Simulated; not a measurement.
# ClLuO4As2, a composed functional: a self-consistent calculation at fixed positions

Program: an electronic-structure code (development build), plane waves with its own PAW datasets. The cell is a known structure type with other elements put in, at an estimated volume, with no exact symmetry. It was generated, and needn't be a real material.

## Input

Lengths are in Å, energies in eV and positions fractional. Keys for the starting density, mixing and convergence are left out.

```yaml
crystal:
  lattice:
    - [3.73492513, -0.0257796, -0.0548225]
    - [-0.0257796, 3.68023095, -0.04288312]
    - [-0.12698914, -0.09933377, 8.44364124]
  atoms:
    - { symbol: Cl, position: [0.981754, 0.985502, 0.494827] }
    - { symbol: Lu, position: [0.993989, 0.002681, 0.99296] }
    - { symbol: O, position: [0.4972, 0.996691, 0.849648] }
    - { symbol: O, position: [0.005375, 0.520978, 0.849831] }
    - { symbol: O, position: [0.501303, 0.012681, 0.152674] }
    - { symbol: O, position: [0.994836, 0.500448, 0.149029] }
    - { symbol: As, position: [0.494431, 0.496336, 0.716474] }
    - { symbol: As, position: [0.507349, 0.490974, 0.279962] }
kpoints:
  mp_grid: { grid: [5, 5, 2], shift: [0.5, 0.5, 0.0] }
magnetization:
  spin_polarized: false
scf:
  occupations: { method: fermi_dirac }
  lower_state_search: "off"
hamiltonian:
  pseudopotentials: { kind: paw }
  xc: { exchange: r2scan, correlation: pbe }
basis:
  ecutwfc: 500
```

## Result

- Free energy: -27830.8410 eV per cell, -3478.8551 eV per atom (its zero depends on the PAW datasets)
- Energy extrapolated to zero smearing: -27830.8408 eV per cell
- Valence electrons: 86
- k-points at the start of the run: 26
- Spin: not polarised

Electrons near each atom are the smooth valence density's integral over a sphere (radii in Å: Cl 1.28, Lu 1.40, O 0.95, As 1.40). The spheres may overlap, only waves up to 11 Å⁻¹ are summed, and the values aren't ionic charges.

| Atom | Electrons |
|---|---|
| Cl 1 | 6.19 |
| Lu 2 | 23.21 |
| O 3 | 5.72 |
| O 4 | 5.73 |
| O 5 | 5.71 |
| O 6 | 5.70 |
| As 7 | 13.54 |
| As 8 | 13.63 |

Long-wave Fourier components of the smooth valence density, as its integral over the cell times exp(-iG·r), in electrons:

| h k l | d, Å | Re | Im |
|---|---|---|---|
| 0 0 1 | 8.439 | 25.1 | 0.70 |
| 0 0 2 | 4.220 | -3.06 | 1.64 |
| 1 0 0 | 3.733 | 1.73 | 1.32 |
| 0 1 0 | 3.679 | 1.72 | -0.41 |
| 1 0 -1 | 3.453 | 17.6 | -0.63 |
| 0 1 -1 | 3.402 | 19.8 | -1.03 |
| 1 0 1 | 3.377 | 19.8 | 0.97 |
| 0 1 1 | 3.344 | 17.2 | 0.39 |
| 1 0 -2 | 2.839 | 37.4 | -1.08 |
| 0 0 3 | 2.813 | 7.44 | 2.34 |
| 0 1 -2 | 2.806 | 37.6 | -1.56 |
| 1 0 2 | 2.755 | 36.6 | 2.83 |
| 0 1 2 | 2.741 | 35.2 | 2.68 |
| 1 -1 0 | 2.640 | 20.3 | -0.72 |

This state isn't known to be the ground state.
